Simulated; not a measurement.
# VAs2N6, PBE +U: a self-consistent calculation at fixed positions

Program: an electronic-structure code (development build), plane waves with its own PAW datasets. The cell is a known structure type with other elements put in, at an estimated volume. It was generated, and needn't be a real material.

## Input

Lengths are in Å, energies in eV and positions fractional. Keys for the starting density, mixing and convergence are left out.

```yaml
crystal:
  lattice:
    - [4.72608877, 0.0, 0.0]
    - [-2.36304389, 4.09291475, 0.0]
    - [0.0, 0.0, 4.76437216]
  atoms:
    - { symbol: V, position: [0.0, 0.0, 0.0], spin: 2.0 }
    - { symbol: As, position: [0.33333, 0.66667, 0.5], spin: 0.0 }
    - { symbol: As, position: [0.66667, 0.33333, 0.5], spin: 0.0 }
    - { symbol: "N", position: [0.6243, 0.0, 0.2913], spin: 0.0 }
    - { symbol: "N", position: [0.0, 0.6243, 0.2913], spin: 0.0 }
    - { symbol: "N", position: [0.3757, 0.3757, 0.2913], spin: 0.0 }
    - { symbol: "N", position: [0.0, 0.3757, 0.7087], spin: 0.0 }
    - { symbol: "N", position: [0.3757, 0.0, 0.7087], spin: 0.0 }
    - { symbol: "N", position: [0.6243, 0.6243, 0.7087], spin: 0.0 }
kpoints:
  mp_grid: { grid: [5, 5, 4], shift: [0.0, 0.0, 0.0] }
magnetization:
  spin_polarized: true
scf:
  occupations: { method: tetrahedron }
hamiltonian:
  pseudopotentials: { kind: paw }
  xc: pbe
  hubbard:
    projectors: all-electron-ortho-atomic
    sites: [{ species: V, l: d, u_eff: 2.51 }]
    double_counting: amf
total_charge: 1
basis:
  ecutwfc: 420
```

## Result

- Free energy: -14925.7056 eV per cell, -1658.4117 eV per atom (its zero depends on the PAW datasets)
- Valence electrons: 72
- k-points at the start of the run: 51 (the crystal's symmetry wasn't imposed)
- Spin: collinear
- Total spin moment of the cell: about 0.4 μB

Electrons near each atom are the smooth valence density's integral over a sphere (radii in Å: V 1.40, As 1.40, N 1.02). The spheres may overlap, only waves up to 11 Å⁻¹ are summed, and the values aren't ionic charges. The spin moments are the program's own, from other spheres that don't overlap.

| Atom | Electrons | Spin moment, μB |
|---|---|---|
| V 1 | 11.66 | 0.76 |
| As 2 | 17.06 | 0.00 |
| As 3 | 17.06 | 0.00 |
| N 4 | 4.95 | -0.05 |
| N 5 | 4.95 | -0.07 |
| N 6 | 4.95 | -0.07 |
| N 7 | 4.95 | -0.07 |
| N 8 | 4.95 | -0.05 |
| N 9 | 4.95 | -0.07 |

Eigenvalues of the Hubbard occupation matrices (spin up; spin down):

- V 1 3d: 0.09 0.21 0.37 0.40 0.93; 0.05 0.10 0.20 0.36 0.38

Long-wave Fourier components of the smooth valence density, as its integral over the cell times exp(-iG·r), in electrons:

| h k l | d, Å | Re | Im |
|---|---|---|---|
| 0 0 1 | 4.764 | -20.8 | 0.00 |
| 0 1 0 | 4.093 | -5.27 | 0.00 |
| 1 0 0 | 4.093 | -5.26 | 0.00 |
| 1 -1 0 | 4.093 | -5.26 | 0.00 |
| 0 1 1 | 3.105 | 19.1 | 0.00 |
| 0 1 -1 | 3.105 | 19.1 | 0.00 |
| 1 0 1 | 3.105 | 19.2 | 0.00 |
| 1 0 -1 | 3.105 | 19.1 | 0.00 |
| 1 -1 1 | 3.105 | 19.2 | 0.00 |
| 1 -1 -1 | 3.105 | 19.1 | 0.00 |
| 0 0 2 | 2.382 | 9.76 | 0.00 |
| 1 1 0 | 2.363 | 16.0 | 0.00 |
| 1 -2 0 | 2.363 | 16.0 | 0.00 |
| 2 -1 0 | 2.363 | 16.0 | 0.00 |

A later search on this cell and these settings reached a state 2.2 meV per atom lower, so the state above isn't the ground state.
